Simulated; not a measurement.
# CdSbRu, PBE with spin-orbit coupling: a self-consistent calculation at fixed positions

Program: an electronic-structure code (development build), plane waves with its own PAW datasets. The cell is a known structure type with other elements put in, then strained and with its atoms displaced. It was generated, and needn't be a real material.

## Input

Lengths are in Å, energies in eV and positions fractional. Keys for the starting density, mixing and convergence are left out.

```yaml
crystal:
  lattice:
    - [-0.000616, 3.016392, 3.014902]
    - [3.015208, -0.000451, 3.014737]
    - [3.015127, 3.016146, -0.000371]
  atoms:
    - { symbol: Cd, position: [0.523965, 0.476265, 0.522346] }
    - { symbol: Sb, position: [0.043376, 0.989431, 0.049324] }
    - { symbol: Ru, position: [0.254322, 0.345879, 0.194596] }
kpoints:
  mp_grid: { grid: [5, 5, 5], shift: [0.0, 0.0, 0.0] }
magnetization:
  noncollinear: true
  spin_orbit: true
scf:
  occupations: { method: fermi_dirac }
hamiltonian:
  pseudopotentials: { kind: paw_fr }
  xc: pbe
basis:
  ecutwfc: 420
```

## Result

- Free energy: -20621.7788 eV per cell, -6873.9263 eV per atom (its zero depends on the PAW datasets)
- Energy extrapolated to zero smearing: -20621.7514 eV per cell
- Valence electrons: 51
- k-points at the start of the run: 63
- Spin: spinor wavefunctions, with every site's spin moment under 0.01 μB

Electrons near each atom are the smooth valence density's integral over a sphere (radii in Å: Cd 1.40, Sb 1.40, Ru 1.40). The spheres may overlap, only waves up to 11 Å⁻¹ are summed, and the values aren't ionic charges.

| Atom | Electrons |
|---|---|
| Cd 1 | 19.23 |
| Sb 2 | 13.56 |
| Ru 3 | 15.81 |

Long-wave Fourier components of the smooth valence density, as its integral over the cell times exp(-iG·r), in electrons:

| h k l | d, Å | Re | Im |
|---|---|---|---|
| 1 0 0 | 3.483 | -5.27 | -11.4 |
| 0 1 0 | 3.482 | -11.0 | -10.6 |
| 0 0 1 | 3.482 | -1.32 | -11.3 |
| 1 1 1 | 3.482 | -2.88 | 7.76 |
| 1 0 1 | 3.017 | 11.1 | -11.9 |
| 0 1 1 | 3.015 | 12.6 | 0.46 |
| 1 1 0 | 3.015 | 14.3 | 3.97 |
| 1 -1 0 | 2.133 | 20.8 | -1.54 |
| 0 1 -1 | 2.132 | 19.1 | -0.04 |
| 2 1 1 | 2.132 | 20.1 | -9.28 |
| 1 1 2 | 2.132 | 20.2 | -7.00 |
| 1 0 -1 | 2.132 | 22.2 | -2.20 |
| 1 2 1 | 2.132 | 19.6 | -7.58 |
| 1 -1 1 | 1.819 | 0.71 | -2.59 |

This state isn't known to be the ground state.
